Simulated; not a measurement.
# NH3, r2SCAN: a self-consistent calculation at fixed positions

Program: an electronic-structure code (development build), plane waves with its own PAW datasets. The system is an isolated atom, molecule or cluster in a periodic box.

## Input

Lengths are in Å, energies in eV and positions fractional. Keys for the starting density, mixing and convergence are left out.

```yaml
crystal:
  lattice:
    - [9.505788, 0.0, 0.0]
    - [0.0, 10.549945, 0.0]
    - [0.0, 0.0, 10.610923]
  atoms:
    - { symbol: "N", position: [0.526192621, 0.519452483, 0.510031941] }
    - { symbol: H, position: [0.492886998, 0.426913367, 0.526086809] }
    - { symbol: H, position: [0.485006382, 0.54775709, 0.424460026] }
    - { symbol: H, position: [0.473807379, 0.573086633, 0.575539974] }
kpoints:
  mp_grid: { grid: [1, 1, 1], shift: [0.0, 0.0, 0.0] }
magnetization:
  spin_polarized: false
scf:
  occupations: { method: fermi_dirac }
  lower_state_search: "off"
hamiltonian:
  pseudopotentials: { kind: paw }
  xc: r2scan
basis:
  ecutwfc: 500
```

## Result

- Free energy: -433.6265 eV per cell, -108.4066 eV per atom (its zero depends on the PAW datasets)
- Energy extrapolated to zero smearing: -433.6265 eV per cell
- Valence electrons: 8
- k-points at the start of the run: 1
- Spin: not polarised

Electrons near each atom are the smooth valence density's integral over a sphere (radii in Å: N 1.02, H 0.66). The spheres may overlap, only waves up to 11 Å⁻¹ are summed, and the values aren't ionic charges.

| Atom | Electrons |
|---|---|
| N 1 | 5.40 |
| H 2 | 0.92 |
| H 3 | 0.94 |
| H 4 | 0.95 |

Long-wave Fourier components of the smooth valence density, as its integral over the cell times exp(-iG·r), in electrons:

| h k l | d, Å | Re | Im |
|---|---|---|---|
| 0 0 1 | 10.611 | -7.53 | 0.47 |
| 0 1 0 | 10.550 | -7.49 | 0.89 |
| 1 0 0 | 9.506 | -7.50 | 0.69 |
| 0 1 1 | 7.481 | 7.02 | -1.23 |
| 0 1 -1 | 7.481 | 7.10 | -0.39 |
| 1 0 1 | 7.080 | 7.04 | -1.11 |
| 1 0 -1 | 7.080 | 7.10 | -0.24 |
| 1 1 0 | 7.062 | 6.96 | -1.49 |
| 1 -1 0 | 7.062 | 7.09 | 0.17 |
| 1 1 1 | 5.879 | -6.49 | 1.80 |
| 1 1 -1 | 5.879 | -6.64 | 1.01 |
| 1 -1 1 | 5.879 | -6.69 | 0.29 |
| 1 -1 -1 | 5.879 | -6.69 | -0.49 |
| 0 0 2 | 5.306 | 6.32 | -0.83 |

This state isn't known to be the ground state.
